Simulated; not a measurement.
# PC3OSH7, PBE: a self-consistent calculation at fixed positions

Program: an electronic-structure code (development build), plane waves with its own PAW datasets. The system is an isolated atom, molecule or cluster in a periodic box.

## Input

Lengths are in Å, energies in eV and positions fractional. Keys for the starting density, mixing and convergence are left out.

```yaml
crystal:
  lattice:
    - [15.03562, 0.0, 0.0]
    - [0.0, 15.547491, 0.0]
    - [0.0, 0.0, 15.161981]
  atoms:
    - { symbol: P, position: [0.503462411, 0.353396757, 0.554508306] }
    - { symbol: C, position: [0.428889844, 0.418233629, 0.487429349] }
    - { symbol: C, position: [0.591814309, 0.394733737, 0.599137869] }
    - { symbol: O, position: [0.462084446, 0.421361364, 0.40304288] }
    - { symbol: S, position: [0.535216482, 0.506609487, 0.391706629] }
    - { symbol: C, position: [0.455075826, 0.589736944, 0.393973228] }
    - { symbol: H, position: [0.423275329, 0.47926649, 0.517964945] }
    - { symbol: H, position: [0.365427769, 0.38896599, 0.488273164] }
    - { symbol: H, position: [0.606238503, 0.459773606, 0.587108711] }
    - { symbol: H, position: [0.634572231, 0.355074257, 0.637617736] }
    - { symbol: H, position: [0.479498184, 0.646603243, 0.362382264] }
    - { symbol: H, position: [0.438892853, 0.60818308, 0.461611275] }
    - { symbol: H, position: [0.393518019, 0.567649197, 0.363094208] }
kpoints:
  mp_grid: { grid: [1, 1, 1], shift: [0.0, 0.0, 0.0] }
magnetization:
  spin_polarized: false
scf:
  occupations: { method: fermi_dirac, width: 0.0323 }
  lower_state_search: "off"
hamiltonian:
  pseudopotentials: { kind: paw }
  xc: pbe
basis:
  ecutwfc: 420
```

## Result

- Free energy: -3086.2997 eV per cell, -237.4077 eV per atom (its zero depends on the PAW datasets)
- Energy extrapolated to zero smearing: -3086.2997 eV per cell
- Valence electrons: 36
- k-points at the start of the run: 1
- Spin: not polarised

Electrons near each atom are the smooth valence density's integral over a sphere (radii in Å: P 1.39, C 1.06, O 0.95, S 1.32, H 0.66). The spheres may overlap, only waves up to 11 Å⁻¹ are summed, and the values aren't ionic charges.

| Atom | Electrons |
|---|---|
| P 1 | 5.31 |
| C 2 | 4.92 |
| C 3 | 4.44 |
| O 4 | 5.88 |
| S 5 | 5.79 |
| C 6 | 4.59 |
| H 7 | 0.93 |
| H 8 | 0.92 |
| H 9 | 0.91 |
| H 10 | 0.89 |
| H 11 | 0.89 |
| H 12 | 0.88 |
| H 13 | 0.86 |

Long-wave Fourier components of the smooth valence density, as its integral over the cell times exp(-iG·r), in electrons:

| h k l | d, Å | Re | Im |
|---|---|---|---|
| 0 1 0 | 15.547 | -29.2 | -8.80 |
| 0 0 1 | 15.162 | -29.7 | -6.30 |
| 1 0 0 | 15.036 | -32.4 | -1.54 |
| 0 1 1 | 10.855 | 27.9 | 14.3 |
| 0 1 -1 | 10.855 | 20.1 | 1.57 |
| 1 1 0 | 10.808 | 27.5 | 9.03 |
| 1 -1 0 | 10.808 | 25.1 | -6.22 |
| 1 0 1 | 10.676 | 23.2 | 8.17 |
| 1 0 -1 | 10.676 | 30.2 | -4.59 |
| 1 1 1 | 8.801 | -22.9 | -13.8 |
| 1 1 -1 | 8.801 | -21.5 | -3.27 |
| 1 -1 1 | 8.801 | -15.0 | -2.04 |
| 1 -1 -1 | 8.801 | -27.0 | 12.8 |
| 0 2 0 | 7.774 | 13.8 | 11.9 |

This state isn't known to be the ground state.
